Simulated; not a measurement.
# S7KP2InC, a composed functional: a self-consistent calculation at fixed positions

Program: an electronic-structure code (development build), plane waves with its own PAW datasets. The cell is a crystal's, with a point defect. It was generated, and needn't be a real material.

## Input

Lengths are in Å, energies in eV and positions fractional. Keys for the starting density, mixing and convergence are left out.

```yaml
crystal:
  lattice:
    - [4.319757, 5.160173, 0.03174]
    - [4.430372, -5.257274, -0.15478]
    - [1.065332, -0.127585, -6.551714]
  atoms:
    - { symbol: S, position: [0.686604, 0.638887, 0.282925] }
    - { symbol: S, position: [0.359343, 0.294549, 0.715528] }
    - { symbol: S, position: [0.891647, 0.510573, 0.81185] }
    - { symbol: S, position: [0.47543, 0.10402, 0.181799] }
    - { symbol: K, position: [0.917497, 0.108601, 0.508154] }
    - { symbol: P, position: [0.960717, 0.629006, 0.071883] }
    - { symbol: P, position: [0.349748, 0.03268, 0.913138] }
    - { symbol: In, position: [0.493075, 0.497909, 0.975523] }
    - { symbol: S, position: [0.020089, 0.964177, 0.028592] }
    - { symbol: S, position: [0.185357, 0.519444, 0.266092] }
    - { symbol: S, position: [0.458584, 0.809581, 0.741796] }
    - { symbol: C, position: [0.385148, 0.76725, 0.336631] }
kpoints:
  mp_grid: { grid: [3, 3, 3], shift: [0.0, 0.0, 0.0] }
magnetization:
  spin_polarized: false
scf:
  occupations: { method: fermi_dirac }
  lower_state_search: "off"
hamiltonian:
  pseudopotentials: { kind: paw }
  xc: { exchange: { rpw86: 0.46, rpbe: 0.54 }, correlation: lyp }
basis:
  ecutwfc: 420
```

## Result

- Free energy: -15332.9978 eV per cell, -1277.7498 eV per atom (its zero depends on the PAW datasets)
- Energy extrapolated to zero smearing: -15332.9287 eV per cell
- Valence electrons: 78
- k-points at the start of the run: 14
- Spin: not polarised

Electrons near each atom are the smooth valence density's integral over a sphere (radii in Å: S 1.32, K 1.40, P 1.39, In 1.40, C 1.06). The spheres may overlap, only waves up to 11 Å⁻¹ are summed, and the values aren't ionic charges.

| Atom | Electrons |
|---|---|
| S 1 | 5.27 |
| S 2 | 5.45 |
| S 3 | 5.36 |
| S 4 | 5.31 |
| K 5 | 7.78 |
| P 6 | 4.93 |
| P 7 | 5.06 |
| In 8 | 11.44 |
| S 9 | 5.33 |
| S 10 | 5.31 |
| S 11 | 5.28 |
| C 12 | 3.18 |

Long-wave Fourier components of the smooth valence density, as its integral over the cell times exp(-iG·r), in electrons:

| h k l | d, Å | Re | Im |
|---|---|---|---|
| 0 1 0 | 6.689 | -7.83 | 3.36 |
| 1 0 0 | 6.588 | -9.92 | -4.60 |
| 0 0 1 | 6.533 | 14.6 | -1.34 |
| 1 -1 0 | 5.205 | 8.86 | -0.62 |
| 0 1 1 | 5.092 | -3.97 | 4.53 |
| 1 0 1 | 4.919 | -7.79 | -5.73 |
| 1 0 -1 | 4.402 | -9.36 | -1.38 |
| 0 1 -1 | 4.344 | -14.6 | 3.23 |
| 1 1 0 | 4.308 | 4.41 | -3.75 |
| 1 -1 -1 | 4.143 | 4.41 | -16.2 |
| 1 -1 1 | 4.003 | 7.74 | -11.9 |
| 1 1 1 | 3.924 | 4.64 | 2.55 |
| 0 2 0 | 3.344 | 12.7 | -9.43 |
| 1 1 -1 | 3.340 | -2.33 | 2.37 |

This state isn't known to be the ground state.
